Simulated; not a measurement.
# Se8La4Cu4, a composed functional: a self-consistent calculation at fixed positions

Program: an electronic-structure code (development build), plane waves with its own PAW datasets. The cell matches entry 1532579 of the Crystallography Open Database, at 1.038 times its volume per atom.

## Input

Lengths are in Å, energies in eV and positions fractional. Keys for the starting density, mixing and convergence are left out.

```yaml
crystal:
  lattice:
    - [6.899162, 0.0, 0.0]
    - [0.0, 7.676231, 0.0]
    - [-0.96141, 0.0, 7.231403]
  atoms:
    - { symbol: Se, position: [0.58664, 0.27418, 0.00057] }
    - { symbol: Se, position: [0.41336, 0.77418, 0.49943] }
    - { symbol: Se, position: [0.41336, 0.72582, 0.99943] }
    - { symbol: Se, position: [0.58664, 0.22582, 0.50057] }
    - { symbol: La, position: [0.30828, 0.04995, 0.19935] }
    - { symbol: La, position: [0.69172, 0.54995, 0.30065] }
    - { symbol: La, position: [0.69172, 0.95005, 0.80065] }
    - { symbol: La, position: [0.30828, 0.45005, 0.69935] }
    - { symbol: Se, position: [0.09587, 0.38951, 0.27735] }
    - { symbol: Se, position: [0.90413, 0.88951, 0.22265] }
    - { symbol: Se, position: [0.90413, 0.61049, 0.72265] }
    - { symbol: Se, position: [0.09587, 0.11049, 0.77735] }
    - { symbol: Cu, position: [0.072, 0.6621, 0.0522] }
    - { symbol: Cu, position: [0.928, 0.1621, 0.4478] }
    - { symbol: Cu, position: [0.928, 0.3379, 0.9478] }
    - { symbol: Cu, position: [0.072, 0.8379, 0.5522] }
kpoints:
  mp_grid: { grid: [3, 3, 3], shift: [0.5, 0.0, 0.0] }
magnetization:
  spin_polarized: false
scf:
  occupations: { method: gaussian, width: 0.017 }
  lower_state_search: "off"
hamiltonian:
  pseudopotentials: { kind: paw }
  xc: { exchange: slater, correlation: lda }
basis:
  ecutwfc: 420
```

## Result

- Free energy: -93614.1389 eV per cell, -5850.8837 eV per atom (its zero depends on the PAW datasets)
- Energy extrapolated to zero smearing: -93614.1389 eV per cell
- Valence electrons: 248
- k-points at the start of the run: 10
- Spin: not polarised

Electrons near each atom are the smooth valence density's integral over a sphere (radii in Å: Se 1.40, La 1.40, Cu 1.40). The spheres may overlap, only waves up to 11 Å⁻¹ are summed, and the values aren't ionic charges.

| Atom | Electrons |
|---|---|
| Se 1 | 15.14 |
| Se 2 | 15.14 |
| Se 3 | 15.14 |
| Se 4 | 15.14 |
| La 5 | 8.15 |
| La 6 | 8.15 |
| La 7 | 8.15 |
| La 8 | 8.15 |
| Se 9 | 15.08 |
| Se 10 | 15.08 |
| Se 11 | 15.08 |
| Se 12 | 15.08 |
| Cu 13 | 18.45 |
| Cu 14 | 18.45 |
| Cu 15 | 18.45 |
| Cu 16 | 18.45 |

Long-wave Fourier components of the smooth valence density, as its integral over the cell times exp(-iG·r), in electrons:

| h k l | d, Å | Re | Im |
|---|---|---|---|
| 1 0 0 | 6.839 | 50.0 | 0.00 |
| 0 1 1 | 5.264 | -26.4 | 0.00 |
| 0 1 -1 | 5.264 | -26.4 | 0.00 |
| 1 1 0 | 5.106 | 25.5 | 0.00 |
| 1 -1 0 | 5.106 | -25.5 | 0.00 |
| 1 1 -1 | 4.379 | -25.5 | 0.00 |
| 1 -1 -1 | 4.379 | -25.5 | 0.00 |
| 1 1 1 | 3.990 | -12.5 | 0.00 |
| 1 -1 1 | 3.990 | -12.5 | 0.00 |
| 0 2 0 | 3.838 | -49.4 | 0.00 |
| 0 0 2 | 3.616 | 35.6 | 0.00 |
| 2 0 0 | 3.420 | 62.4 | 0.00 |
| 0 2 1 | 3.390 | 17.2 | 0.00 |
| 0 2 -1 | 3.390 | -17.2 | 0.00 |

This state isn't known to be the ground state.
